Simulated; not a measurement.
# Ni4Ga2O8, r2SCAN: a self-consistent calculation at fixed positions

Program: an electronic-structure code (development build), plane waves with its own PAW datasets. The cell is a known structure type with other elements put in, at an estimated volume. It was generated, and needn't be a real material.

## Input

Lengths are in Å, energies in eV and positions fractional. Keys for the starting density, mixing and convergence are left out.

```yaml
crystal:
  lattice:
    - [0.0, 4.07616576, 4.07616576]
    - [4.07616576, 0.0, 4.07616576]
    - [4.07616576, 4.07616576, 0.0]
  atoms:
    - { symbol: Ni, position: [0.625, 0.625, 0.625] }
    - { symbol: Ni, position: [0.125, 0.625, 0.625] }
    - { symbol: Ni, position: [0.625, 0.625, 0.125] }
    - { symbol: Ni, position: [0.625, 0.125, 0.625] }
    - { symbol: Ga, position: [0.0, 0.0, 0.0] }
    - { symbol: Ga, position: [0.25, 0.25, 0.25] }
    - { symbol: O, position: [0.3688, 0.3688, 0.3688] }
    - { symbol: O, position: [0.3564, 0.8812, 0.8812] }
    - { symbol: O, position: [0.3688, 0.3688, 0.8936] }
    - { symbol: O, position: [0.8812, 0.3564, 0.8812] }
    - { symbol: O, position: [0.8936, 0.3688, 0.3688] }
    - { symbol: O, position: [0.8812, 0.8812, 0.8812] }
    - { symbol: O, position: [0.3688, 0.8936, 0.3688] }
    - { symbol: O, position: [0.8812, 0.8812, 0.3564] }
kpoints:
  mp_grid: { grid: [4, 4, 4], shift: [0.0, 0.0, 0.0] }
magnetization:
  spin_polarized: false
scf:
  occupations: { method: cold, width: 0.0911 }
  lower_state_search: "off"
hamiltonian:
  pseudopotentials: { kind: paw }
  xc: r2scan
basis:
  ecutwfc: 500
```

## Result

- Free energy: -35501.5636 eV per cell, -2535.8260 eV per atom (its zero depends on the PAW datasets)
- Energy extrapolated to zero smearing: -35501.5625 eV per cell
- Valence electrons: 146
- k-points at the start of the run: 8
- Spin: not polarised

Electrons near each atom are the smooth valence density's integral over a sphere (radii in Å: Ni 1.38, Ga 1.40, O 0.95). The spheres may overlap, only waves up to 11 Å⁻¹ are summed, and the values aren't ionic charges.

| Atom | Electrons |
|---|---|
| Ni 1 | 17.57 |
| Ni 2 | 17.57 |
| Ni 3 | 17.57 |
| Ni 4 | 17.57 |
| Ga 5 | 15.37 |
| Ga 6 | 15.37 |
| O 7 | 5.82 |
| O 8 | 5.82 |
| O 9 | 5.82 |
| O 10 | 5.82 |
| O 11 | 5.82 |
| O 12 | 5.82 |
| O 13 | 5.82 |
| O 14 | 5.82 |

Long-wave Fourier components of the smooth valence density, as its integral over the cell times exp(-iG·r), in electrons:

| h k l | d, Å | Re | Im |
|---|---|---|---|
| 0 0 1 | 4.707 | -9.63 | 9.63 |
| 0 1 0 | 4.707 | -9.63 | 9.63 |
| 1 0 0 | 4.707 | -9.63 | 9.63 |
| 1 1 1 | 4.707 | -9.63 | -9.63 |
| 0 1 -1 | 2.882 | 17.8 | 0.00 |
| 1 0 -1 | 2.882 | 17.8 | 0.00 |
| 1 1 2 | 2.882 | 17.8 | 0.00 |
| 1 -1 0 | 2.882 | 17.8 | 0.00 |
| 1 2 1 | 2.882 | 17.8 | 0.00 |
| 2 1 1 | 2.882 | 17.8 | 0.00 |
| 0 1 2 | 2.458 | 25.7 | 25.7 |
| 0 2 1 | 2.458 | 25.7 | 25.7 |
| 1 0 2 | 2.458 | 25.7 | 25.7 |
| 1 1 -1 | 2.458 | 25.7 | -25.7 |

This state isn't known to be the ground state.
